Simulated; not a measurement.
# Ba2O6NaOs, r2SCAN with spin-orbit coupling: a self-consistent calculation at fixed positions

Program: an electronic-structure code (development build), plane waves with its own PAW datasets. The cell is strained, with displaced atoms. It was generated, and needn't be a real material.

## Input

Lengths are in Å, energies in eV and positions fractional. Keys for the starting density, mixing and convergence are left out.

```yaml
crystal:
  lattice:
    - [-0.000507, 4.085957, 4.122649]
    - [4.155439, -0.12518, 4.247322]
    - [4.138633, 4.193824, -0.108373]
  atoms:
    - { symbol: Ba, position: [0.239193, 0.24314, 0.261083] }
    - { symbol: Ba, position: [0.741958, 0.758875, 0.747755] }
    - { symbol: O, position: [0.76494, 0.239558, 0.221686] }
    - { symbol: O, position: [0.228926, 0.773375, 0.222951] }
    - { symbol: O, position: [0.228484, 0.76485, 0.776486] }
    - { symbol: O, position: [0.78554, 0.216998, 0.782946] }
    - { symbol: O, position: [0.232395, 0.2136, 0.782311] }
    - { symbol: O, position: [0.769118, 0.774373, 0.229892] }
    - { symbol: Na, position: [0.501972, 0.503029, 0.495219] }
    - { symbol: Os, position: [0.005386, 0.995758, 0.999096] }
kpoints:
  mp_grid: { grid: [4, 4, 4], shift: [0.0, 0.0, 0.0] }
magnetization:
  noncollinear: true
  spin_orbit: true
scf:
  occupations: { method: fermi_dirac }
hamiltonian:
  pseudopotentials: { kind: paw_fr }
  xc: r2scan
basis:
  ecutwfc: 500
```

## Result

- Free energy: -28181.2235 eV per cell, -2818.1224 eV per atom (its zero depends on the PAW datasets)
- Energy extrapolated to zero smearing: -28181.1422 eV per cell
- Valence electrons: 81
- k-points at the start of the run: 36
- Spin: spinor wavefunctions, with every site's spin moment under 0.01 μB

Electrons near each atom are the smooth valence density's integral over a sphere (radii in Å: Ba 1.40, O 0.95, Na 1.40, Os 1.40). The spheres may overlap, only waves up to 11 Å⁻¹ are summed, and the values aren't ionic charges.

| Atom | Electrons |
|---|---|
| Ba 1 | 7.32 |
| Ba 2 | 7.32 |
| O 3 | 5.69 |
| O 4 | 5.72 |
| O 5 | 5.72 |
| O 6 | 5.75 |
| O 7 | 5.72 |
| O 8 | 5.69 |
| Na 9 | 8.57 |
| Os 10 | 16.07 |

Long-wave Fourier components of the smooth valence density, as the integral over the cell of the density times exp(-iG·r), in electrons:

| h k l | d, Å | Re | Im |
|---|---|---|---|
| 0 1 0 | 4.945 | 10.0 | 0.61 |
| 0 0 1 | 4.919 | 9.72 | -0.31 |
| 1 0 0 | 4.756 | 8.85 | -0.35 |
| 1 1 1 | 4.755 | 9.21 | -0.09 |
| 1 1 0 | 4.234 | 19.0 | -1.33 |
| 1 0 1 | 4.198 | 19.2 | -0.08 |
| 0 1 1 | 4.147 | 18.8 | 1.02 |
| 0 1 -1 | 3.067 | 14.7 | -1.25 |
| 1 2 1 | 2.968 | 13.7 | -0.09 |
| 1 0 -1 | 2.957 | 13.6 | -0.71 |
| 1 -1 0 | 2.956 | 13.6 | -0.09 |
| 1 1 2 | 2.944 | 13.9 | 0.09 |
| 2 1 1 | 2.902 | 13.5 | 1.19 |
| 1 2 0 | 2.590 | -1.43 | 0.17 |

A later search on this cell and these settings reached a state 1.7 meV per atom lower, so the state above isn't the ground state.
